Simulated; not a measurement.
# TaAl3, HSE06: a self-consistent calculation at fixed positions

Program: an electronic-structure code (development build), plane waves with its own PAW datasets. The cell is strained, with displaced atoms. It was generated, and needn't be a real material.

## Input

Lengths are in Å, energies in eV and positions fractional. Keys for the starting density, mixing and convergence are left out.

```yaml
crystal:
  lattice:
    - [-0.007547, 3.98772, 0.002473]
    - [3.951375, -0.007547, 0.015826]
    - [1.954321, 1.987337, -4.324789]
  atoms:
    - { symbol: Ta, position: [0.536885, 0.53195, 0.958978] }
    - { symbol: Al, position: [0.032693, 0.96563, 0.103087] }
    - { symbol: Al, position: [0.721631, 0.279965, 0.46479] }
    - { symbol: Al, position: [0.216017, 0.693562, 0.579554] }
kpoints:
  mp_grid: { grid: [3, 3, 3], shift: [0, 0, 0] }
magnetization:
  spin_polarized: false
scf:
  occupations: { method: methfessel_paxton, width: 0.0338 }
hamiltonian:
  pseudopotentials: { kind: paw }
  xc: hse06
basis:
  ecutwfc: 420
```

## Result

The hybrid ran on the mesh above. Its free energy and density were then corrected to a 5×5×4 mesh, by adding the change that a PBE run showed between the two meshes.

- Free energy: -11546.3442 eV per cell, -2886.5861 eV per atom (its zero depends on the PAW datasets)
- Valence electrons: 22
- k-points at the start of the run: 14
- Spin: not polarised

Electrons near each atom are the smooth valence density's integral over a sphere (radii in Å: Ta 1.40, Al 1.40). The spheres may overlap, only waves up to 11 Å⁻¹ are summed, and the values aren't ionic charges.

| Atom | Electrons |
|---|---|
| Ta 1 | 11.21 |
| Al 2 | 2.29 |
| Al 3 | 2.28 |
| Al 4 | 2.32 |

Long-wave Fourier components of the smooth valence density, as its integral over the cell times exp(-iG·r), in electrons:

| h k l | d, Å | Re | Im |
|---|---|---|---|
| 0 0 1 | 4.334 | 7.37 | 1.89 |
| 1 0 0 | 3.624 | -6.83 | 1.64 |
| 1 0 1 | 3.621 | -6.71 | -0.93 |
| 0 1 0 | 3.606 | -7.40 | 1.74 |
| 0 1 1 | 3.584 | -7.22 | -0.85 |
| 1 -1 0 | 2.812 | 5.65 | -0.43 |
| 1 1 1 | 2.801 | 5.45 | -1.37 |
| 1 -1 1 | 2.364 | 4.50 | 1.01 |
| 1 1 0 | 2.360 | 4.26 | -1.89 |
| 1 -1 -1 | 2.354 | 4.44 | -1.27 |
| 1 1 2 | 2.346 | 4.50 | 0.37 |
| 0 1 -1 | 2.341 | -3.87 | 2.02 |
| 1 0 -1 | 2.341 | -3.90 | 2.04 |
| 1 0 2 | 2.338 | -4.31 | -1.30 |

This state isn't known to be the ground state.
